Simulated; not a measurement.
# F6CdTi, r2SCAN +U: a self-consistent calculation at fixed positions

Program: an electronic-structure code (development build), plane waves with its own PAW datasets. The cell is strained, with displaced atoms. It was generated, and needn't be a real material.

## Input

Lengths are in Å, energies in eV and positions fractional. Keys for the starting density, mixing and convergence are left out.

```yaml
crystal:
  lattice:
    - [5.239857, 0.032733, 0.025167]
    - [-2.591581, 4.559785, -0.043775]
    - [-2.58827, 1.477235, 4.565059]
  atoms:
    - { symbol: F, position: [0.356565, 0.992562, 0.169544] }
    - { symbol: F, position: [0.07332, 0.21807, 0.24802] }
    - { symbol: F, position: [0.802465, 0.670932, 0.23257] }
    - { symbol: F, position: [0.613002, 0.05959, 0.802806] }
    - { symbol: F, position: [0.948009, 0.80094, 0.762914] }
    - { symbol: F, position: [0.251252, 0.410819, 0.799999] }
    - { symbol: Cd, position: [0.001415, 0.994532, 0.992189] }
    - { symbol: Ti, position: [0.508604, 0.470974, 0.519017], spin: 1.0 }
kpoints:
  mp_grid: { grid: [4, 4, 4], shift: [0.5, 0.0, 0.5] }
magnetization:
  spin_polarized: true
scf:
  occupations: { method: fermi_dirac }
hamiltonian:
  pseudopotentials: { kind: paw }
  xc: r2scan
  hubbard:
    projectors: all-electron-ortho-atomic
    sites: [{ species: Ti, l: d, u_eff: 1.01 }]
basis:
  ecutwfc: 500
```

## Result

- Free energy: -15626.2709 eV per cell, -1953.2839 eV per atom (its zero depends on the PAW datasets)
- Energy extrapolated to zero smearing: -15626.2641 eV per cell
- Valence electrons: 74
- k-points at the start of the run: 32
- Spin: collinear
- Total spin moment of the cell: about 2.0 μB

Electrons near each atom are the smooth valence density's integral over a sphere (radii in Å: F 0.96, Cd 1.40, Ti 1.40). The spheres may overlap, only waves up to 11 Å⁻¹ are summed, and the values aren't ionic charges. The spin moments are the program's own, from other spheres that don't overlap.

| Atom | Electrons | Spin moment, μB |
|---|---|---|
| F 1 | 6.92 | 0.24 |
| F 2 | 6.73 | 0.02 |
| F 3 | 6.85 | 0.03 |
| F 4 | 6.75 | 0.09 |
| F 5 | 6.82 | 0.04 |
| F 6 | 6.73 | 0.05 |
| Cd 7 | 21.13 | 0.32 |
| Ti 8 | 10.16 | 0.85 |

Eigenvalues of the Hubbard occupation matrices (spin up; spin down):

- Ti 8 3d: 0.08 0.08 0.16 0.20 0.98; 0.04 0.06 0.06 0.12 0.15

Long-wave Fourier components of the smooth valence density, as the integral over the cell of the density times exp(-iG·r), in electrons:

| h k l | d, Å | Re | Im |
|---|---|---|---|
| 0 0 1 | 4.588 | 15.8 | 2.07 |
| 0 1 0 | 4.360 | 14.4 | -1.09 |
| 1 0 0 | 4.341 | 12.2 | -1.64 |
| 1 -1 -1 | 4.277 | 10.9 | 1.88 |
| 1 -1 0 | 3.806 | 28.1 | -4.56 |
| 1 0 -1 | 3.805 | 21.6 | 0.33 |
| 0 1 1 | 3.786 | 25.1 | -0.10 |
| 0 1 -1 | 2.768 | 22.4 | 2.36 |
| 1 0 1 | 2.751 | 16.0 | -4.87 |
| 1 -1 -2 | 2.718 | 19.4 | -2.04 |
| 1 1 0 | 2.651 | 4.26 | 5.23 |
| 1 -2 -1 | 2.622 | 6.75 | -5.58 |
| 2 -1 -1 | 2.620 | 2.84 | -4.47 |
| 1 -1 1 | 2.367 | -0.22 | -0.86 |

This state isn't known to be the ground state.
